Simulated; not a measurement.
# Cs4F4, r2SCAN0: a self-consistent calculation at fixed positions

Program: an electronic-structure code (development build), plane waves with its own PAW datasets. The cell is strained, with displaced atoms. It was generated, and needn't be a real material.

## Input

Lengths are in Å, energies in eV and positions fractional. Keys for the starting density, mixing and convergence are left out.

```yaml
crystal:
  lattice:
    - [-2.908624, 2.904365, 5.924443]
    - [2.921756, -2.955785, 5.95672]
    - [2.979907, 2.994792, -0.009572]
  atoms:
    - { symbol: Cs, position: [0.9665, 0.041486, 0.990298] }
    - { symbol: Cs, position: [0.000268, 0.475477, 0.479574] }
    - { symbol: Cs, position: [0.496108, 0.026435, 0.505529] }
    - { symbol: Cs, position: [0.475589, 0.503486, 0.917388] }
    - { symbol: F, position: [0.255453, 0.266463, 0.012044] }
    - { symbol: F, position: [0.208674, 0.788746, 0.503274] }
    - { symbol: F, position: [0.762366, 0.226321, 0.488805] }
    - { symbol: F, position: [0.75716, 0.748859, 0.995063] }
kpoints:
  mp_grid: { grid: [2, 2, 3], shift: [0, 0, 0] }
magnetization:
  spin_polarized: false
scf:
  occupations: { method: cold, width: 0.1005 }
hamiltonian:
  pseudopotentials: { kind: paw }
  xc: r2scan0
basis:
  ecutwfc: 500
```

## Result

The hybrid ran on the mesh above. Its free energy and density were then corrected to a 3×3×4 mesh, by adding the change that an r2SCAN run showed between the two meshes.

- Free energy: -25992.6536 eV per cell, -3249.0817 eV per atom (its zero depends on the PAW datasets)
- Valence electrons: 64
- k-points at the start of the run: 8
- Spin: not polarised

Electrons near each atom are the smooth valence density's integral over a sphere (radii in Å: Cs 1.40, F 0.96). The spheres may overlap, only waves up to 11 Å⁻¹ are summed, and the values aren't ionic charges.

| Atom | Electrons |
|---|---|
| Cs 1 | 6.73 |
| Cs 2 | 6.71 |
| Cs 3 | 6.71 |
| Cs 4 | 6.70 |
| F 5 | 6.75 |
| F 6 | 6.72 |
| F 7 | 6.76 |
| F 8 | 6.72 |

Long-wave Fourier components of the smooth valence density, as the integral over the cell of the density times exp(-iG·r), in electrons:

| h k l | d, Å | Re | Im |
|---|---|---|---|
| 0 1 0 | 6.810 | 1.76 | -3.91 |
| 1 0 0 | 6.761 | 2.41 | 0.42 |
| 1 1 0 | 5.940 | 0.13 | 2.24 |
| 0 0 1 | 4.225 | -0.61 | 1.72 |
| 1 -1 0 | 4.133 | 0.48 | 1.33 |
| 0 1 -1 | 3.601 | -1.45 | 1.59 |
| 1 0 1 | 3.585 | -1.31 | -2.08 |
| 1 2 0 | 3.582 | 3.83 | 0.58 |
| 1 0 -1 | 3.580 | -1.60 | 2.70 |
| 0 1 1 | 3.579 | -3.90 | -0.66 |
| 2 1 0 | 3.561 | 2.40 | -1.44 |
| 1 1 -1 | 3.450 | -9.00 | -1.63 |
| 1 1 1 | 3.436 | -9.55 | 3.21 |
| 0 2 0 | 3.405 | -8.72 | 0.07 |

This state isn't known to be the ground state.
